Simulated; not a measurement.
# NiH, a composed functional: a self-consistent calculation at fixed positions

Program: an electronic-structure code (development build), plane waves with its own PAW datasets. The cell is a known structure type with other elements put in, at an estimated volume. It was generated, and needn't be a real material.

## Input

Lengths are in Å, energies in eV and positions fractional. Keys for the starting density, mixing and convergence are left out.

```yaml
crystal:
  lattice:
    - [2.50864, 0.0, 0.0]
    - [0.0, 2.50864, 0.0]
    - [0.0, 0.0, 2.50864]
  atoms:
    - { symbol: Ni, position: [0.0, 0.0, 0.0] }
    - { symbol: H, position: [0.5, 0.5, 0.5] }
kpoints:
  mp_grid: { grid: [5, 5, 5], shift: [0, 0, 0] }
magnetization:
  spin_polarized: false
scf:
  occupations: { method: fermi_dirac }
hamiltonian:
  pseudopotentials: { kind: paw }
  xc:
    exchange: hjs_pbesol
    correlation: pbesol
    exx: { coeff: 0.214, omega: 0.275 }
basis:
  ecutwfc: 420
```

## Result

The hybrid ran on the mesh above. Its free energy and density were then corrected to a 7×7×7 mesh, by adding the change that a PBEsol run showed between the two meshes.

- Free energy: -5826.4846 eV per cell, -2913.2423 eV per atom (its zero depends on the PAW datasets)
- Valence electrons: 19
- k-points at the start of the run: 10
- Spin: not polarised

Electrons near each atom are the smooth valence density's integral over a sphere (radii in Å: Ni 1.38, H 0.66). The spheres may overlap, only waves up to 11 Å⁻¹ are summed, and the values aren't ionic charges.

| Atom | Electrons |
|---|---|
| Ni 1 | 17.67 |
| H 2 | 0.51 |

Long-wave Fourier components of the smooth valence density, as its integral over the cell times exp(-iG·r), in electrons:

| h k l | d, Å | Re | Im |
|---|---|---|---|
| 0 0 1 | 2.509 | 11.9 | 0.00 |
| 0 1 0 | 2.509 | 11.9 | 0.00 |
| 1 0 0 | 2.509 | 11.9 | 0.00 |
| 0 1 1 | 1.774 | 9.73 | 0.00 |
| 0 1 -1 | 1.774 | 9.73 | 0.00 |
| 1 0 1 | 1.774 | 9.73 | 0.00 |
| 1 0 -1 | 1.774 | 9.73 | 0.00 |
| 1 1 0 | 1.774 | 9.73 | 0.00 |
| 1 -1 0 | 1.774 | 9.73 | 0.00 |
| 1 1 1 | 1.448 | 7.40 | 0.00 |
| 1 1 -1 | 1.448 | 7.40 | 0.00 |
| 1 -1 1 | 1.448 | 7.40 | 0.00 |
| 1 -1 -1 | 1.448 | 7.40 | 0.00 |
| 0 0 2 | 1.254 | 6.20 | 0.00 |

This state isn't known to be the ground state.
